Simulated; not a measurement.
# Li2S, PBE: a self-consistent calculation at fixed positions

Program: an electronic-structure code (development build), plane waves with its own PAW datasets. The cell is strained, with displaced atoms. It was generated, and needn't be a real material.

## Input

Lengths are in Å, energies in eV and positions fractional. Keys for the starting density, mixing and convergence are left out.

```yaml
crystal:
  lattice:
    - [0.036075, 2.829058, 2.733032]
    - [2.748147, 0.030899, 2.738209]
    - [2.756241, 2.842329, 0.022805]
  atoms:
    - { symbol: Li, position: [0.246208, 0.281778, 0.232093] }
    - { symbol: Li, position: [0.76434, 0.783063, 0.727782] }
    - { symbol: S, position: [0.991152, 0.044868, 0.974216] }
kpoints:
  mp_grid: { grid: [6, 6, 6], shift: [0.0, 0.5, 0.0] }
magnetization:
  spin_polarized: false
scf:
  occupations: { method: gaussian, width: 0.1746 }
  lower_state_search: "off"
hamiltonian:
  pseudopotentials: { kind: paw }
  xc: pbe
basis:
  ecutwfc: 420
```

## Result

- Free energy: -1315.4228 eV per cell, -438.4743 eV per atom (its zero depends on the PAW datasets)
- Energy extrapolated to zero smearing: -1315.4228 eV per cell
- Valence electrons: 12
- k-points at the start of the run: 108
- Spin: not polarised

Electrons near each atom are the smooth valence density's integral over a sphere (radii in Å: Li 1.40, S 1.32). The spheres may overlap, only waves up to 11 Å⁻¹ are summed, and the values aren't ionic charges.

| Atom | Electrons |
|---|---|
| Li 1 | 3.10 |
| Li 2 | 3.10 |
| S 3 | 5.48 |

Long-wave Fourier components of the smooth valence density, as its integral over the cell times exp(-iG·r), in electrons:

| h k l | d, Å | Re | Im |
|---|---|---|---|
| 1 1 1 | 3.220 | 2.88 | -0.17 |
| 0 0 1 | 3.184 | 2.92 | 0.48 |
| 0 1 0 | 3.173 | 2.88 | -0.84 |
| 1 0 0 | 3.164 | 3.19 | 0.17 |
| 1 0 1 | 2.820 | -1.24 | 0.19 |
| 0 1 1 | 2.734 | -1.32 | 0.01 |
| 1 1 0 | 2.724 | -1.27 | 0.33 |
| 1 1 2 | 1.979 | 3.69 | 0.12 |
| 2 1 1 | 1.965 | 3.61 | -0.43 |
| 0 1 -1 | 1.953 | 3.40 | -1.24 |
| 1 -1 0 | 1.948 | 3.53 | 0.72 |
| 1 2 1 | 1.940 | 3.40 | -1.13 |
| 1 0 -1 | 1.920 | 3.49 | -0.53 |
| 2 1 2 | 1.702 | 0.44 | 0.04 |

This state isn't known to be the ground state.
